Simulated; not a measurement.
# Te8In8Br8, a composed functional: a self-consistent calculation at fixed positions

Program: an electronic-structure code (development build), plane waves with its own PAW datasets. The cell is a slab in vacuum. It was generated, and needn't be a real material.

## Input

Lengths are in Å, energies in eV and positions fractional. Keys for the starting density, mixing and convergence are left out.

```yaml
crystal:
  lattice:
    - [7.294549, 0.0, 0.0]
    - [-0.021988, 7.605494, 0.0]
    - [0.0, 0.0, 29.7560364]
  atoms:
    - { symbol: Te, position: [0.102983, 0.13587, 0.42408134] }
    - { symbol: Te, position: [0.571337, 0.13029, 0.6705146] }
    - { symbol: Te, position: [0.877455, 0.627525, 0.33013192] }
    - { symbol: Te, position: [0.337625, 0.625394, 0.57602395] }
    - { symbol: Te, position: [0.605754, 0.864762, 0.45157979] }
    - { symbol: Te, position: [0.067488, 0.874814, 0.70230238] }
    - { symbol: Te, position: [0.365108, 0.364456, 0.29905383] }
    - { symbol: Te, position: [0.837566, 0.379827, 0.54763254] }
    - { symbol: In, position: [0.038622, 0.298246, 0.34241888] }
    - { symbol: In, position: [0.496432, 0.301072, 0.58902995] }
    - { symbol: In, position: [0.936002, 0.798183, 0.40705117] }
    - { symbol: In, position: [0.41698, 0.801843, 0.65489211] }
    - { symbol: In, position: [0.201703, 0.700505, 0.28565633] }
    - { symbol: In, position: [0.669957, 0.700046, 0.53337249] }
    - { symbol: In, position: [0.757924, 0.209304, 0.46497651] }
    - { symbol: In, position: [0.239561, 0.198566, 0.71434368] }
    - { symbol: Br, position: [0.844155, 0.110762, 0.29040032] }
    - { symbol: Br, position: [0.312006, 0.099308, 0.54095211] }
    - { symbol: Br, position: [0.11961, 0.601607, 0.45891219] }
    - { symbol: Br, position: [0.598268, 0.604082, 0.70346829] }
    - { symbol: Br, position: [0.391128, 0.902772, 0.33417012] }
    - { symbol: Br, position: [0.861445, 0.896673, 0.58197753] }
    - { symbol: Br, position: [0.583818, 0.402834, 0.41582712] }
    - { symbol: Br, position: [0.055272, 0.394603, 0.6629381] }
kpoints:
  mp_grid: { grid: [3, 3, 1], shift: [0.5, 0.0, 0.0] }
magnetization:
  spin_polarized: false
scf:
  occupations: { method: gaussian, width: 0.0482 }
  lower_state_search: "off"
hamiltonian:
  pseudopotentials: { kind: paw }
  xc: { exchange: { slater: 0.31, pbe: 0.69 }, correlation: lda }
efield:
  axis: 3
  dipole_correction: true
basis:
  ecutwfc: 420
```

## Result

- Free energy: -122804.3422 eV per cell, -5116.8476 eV per atom (its zero depends on the PAW datasets)
- Energy extrapolated to zero smearing: -122804.3422 eV per cell
- Valence electrons: 288
- k-points at the start of the run: 5
- Spin: not polarised

Electrons near each atom are the smooth valence density's integral over a sphere (radii in Å: Te 1.40, In 1.40, Br 1.40). The spheres may overlap, only waves up to 11 Å⁻¹ are summed, and the values aren't ionic charges.

| Atom | Electrons |
|---|---|
| Te 1 | 14.13 |
| Te 2 | 14.14 |
| Te 3 | 14.19 |
| Te 4 | 14.17 |
| Te 5 | 14.14 |
| Te 6 | 14.04 |
| Te 7 | 14.07 |
| Te 8 | 14.14 |
| In 9 | 11.51 |
| In 10 | 11.51 |
| In 11 | 11.52 |
| In 12 | 11.49 |
| In 13 | 11.40 |
| In 14 | 11.53 |
| In 15 | 11.50 |
| In 16 | 11.41 |
| Br 17 | 6.08 |
| Br 18 | 6.11 |
| Br 19 | 6.10 |
| Br 20 | 6.10 |
| Br 21 | 6.07 |
| Br 22 | 6.09 |
| Br 23 | 6.12 |
| Br 24 | 6.07 |

Long-wave Fourier components of the smooth valence density, as the integral over the cell of the density times exp(-iG·r), in electrons:

| h k l | d, Å | Re | Im |
|---|---|---|---|
| 0 0 1 | 29.756 | -187 | -0.73 |
| 0 0 2 | 14.878 | 2.86 | 0.26 |
| 0 0 3 | 9.919 | 67.4 | 0.69 |
| 0 1 0 | 7.606 | -1.67 | -0.86 |
| 0 0 4 | 7.439 | -4.23 | -0.89 |
| 0 1 1 | 7.369 | 4.12 | 18.8 |
| 0 1 -1 | 7.369 | 0.72 | -18.9 |
| 1 0 0 | 7.295 | 0.88 | -4.76 |
| 1 0 1 | 7.085 | 8.54 | -46.9 |
| 1 0 -1 | 7.085 | -1.20 | 15.7 |
| 0 1 2 | 6.772 | -2.95 | 0.22 |
| 0 1 -2 | 6.772 | -3.04 | 2.34 |
| 1 0 2 | 6.550 | -17.7 | 89.1 |
| 1 0 -2 | 6.550 | -2.15 | 0.43 |

This state isn't known to be the ground state.
